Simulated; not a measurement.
# F3KMn, r2SCAN: a self-consistent calculation at fixed positions

Program: an electronic-structure code (development build), plane waves with its own PAW datasets. The cell is strained, with displaced atoms. It was generated, and needn't be a real material.

## Input

Lengths are in Å, energies in eV and positions fractional. Keys for the starting density, mixing and convergence are left out.

```yaml
crystal:
  lattice:
    - [4.182591, -0.006893, -0.007228]
    - [-0.006893, 4.193051, -0.000263]
    - [-0.007228, -0.000263, 4.194375]
  atoms:
    - { symbol: F, position: [0.523099, 0.024669, 0.970816] }
    - { symbol: F, position: [0.002758, 0.455047, 0.011352] }
    - { symbol: F, position: [0.043484, 0.03797, 0.494667] }
    - { symbol: K, position: [0.53052, 0.522952, 0.52567] }
    - { symbol: Mn, position: [0.944427, 0.032548, 0.005453] }
kpoints:
  mp_grid: { grid: [4, 4, 4], shift: [0.0, 0.0, 0.0] }
magnetization:
  spin_polarized: false
scf:
  occupations: { method: fermi_dirac }
  lower_state_search: "off"
hamiltonian:
  pseudopotentials: { kind: paw }
  xc: r2scan
basis:
  ecutwfc: 500
```

## Result

- Free energy: -7877.3653 eV per cell, -1575.4731 eV per atom (its zero depends on the PAW datasets)
- Energy extrapolated to zero smearing: -7877.2562 eV per cell
- Valence electrons: 45
- k-points at the start of the run: 36
- Spin: not polarised

Electrons near each atom are the smooth valence density's integral over a sphere (radii in Å: F 0.96, K 1.40, Mn 1.40). The spheres may overlap, only waves up to 11 Å⁻¹ are summed, and the values aren't ionic charges.

| Atom | Electrons |
|---|---|
| F 1 | 6.79 |
| F 2 | 6.78 |
| F 3 | 6.71 |
| K 4 | 7.81 |
| Mn 5 | 15.12 |

Long-wave Fourier components of the smooth valence density, as its integral over the cell times exp(-iG·r), in electrons:

| h k l | d, Å | Re | Im |
|---|---|---|---|
| 0 0 1 | 4.194 | 11.9 | 1.10 |
| 0 1 0 | 4.193 | 11.8 | -5.74 |
| 1 0 0 | 4.183 | 11.2 | 4.45 |
| 1 0 -1 | 2.967 | 9.56 | 7.47 |
| 1 -1 0 | 2.966 | 8.45 | 6.60 |
| 0 1 -1 | 2.966 | 9.86 | -3.92 |
| 0 1 1 | 2.965 | 9.49 | -3.84 |
| 1 0 1 | 2.957 | 9.10 | 2.10 |
| 1 1 0 | 2.956 | 9.15 | -2.64 |
| 1 -1 -1 | 2.424 | -10.7 | 6.86 |
| 1 1 -1 | 2.419 | -7.90 | 5.46 |
| 1 -1 1 | 2.419 | -10.1 | 6.19 |
| 1 1 1 | 2.413 | -8.18 | 4.74 |
| 0 0 2 | 2.097 | 23.2 | -0.36 |

This state isn't known to be the ground state.
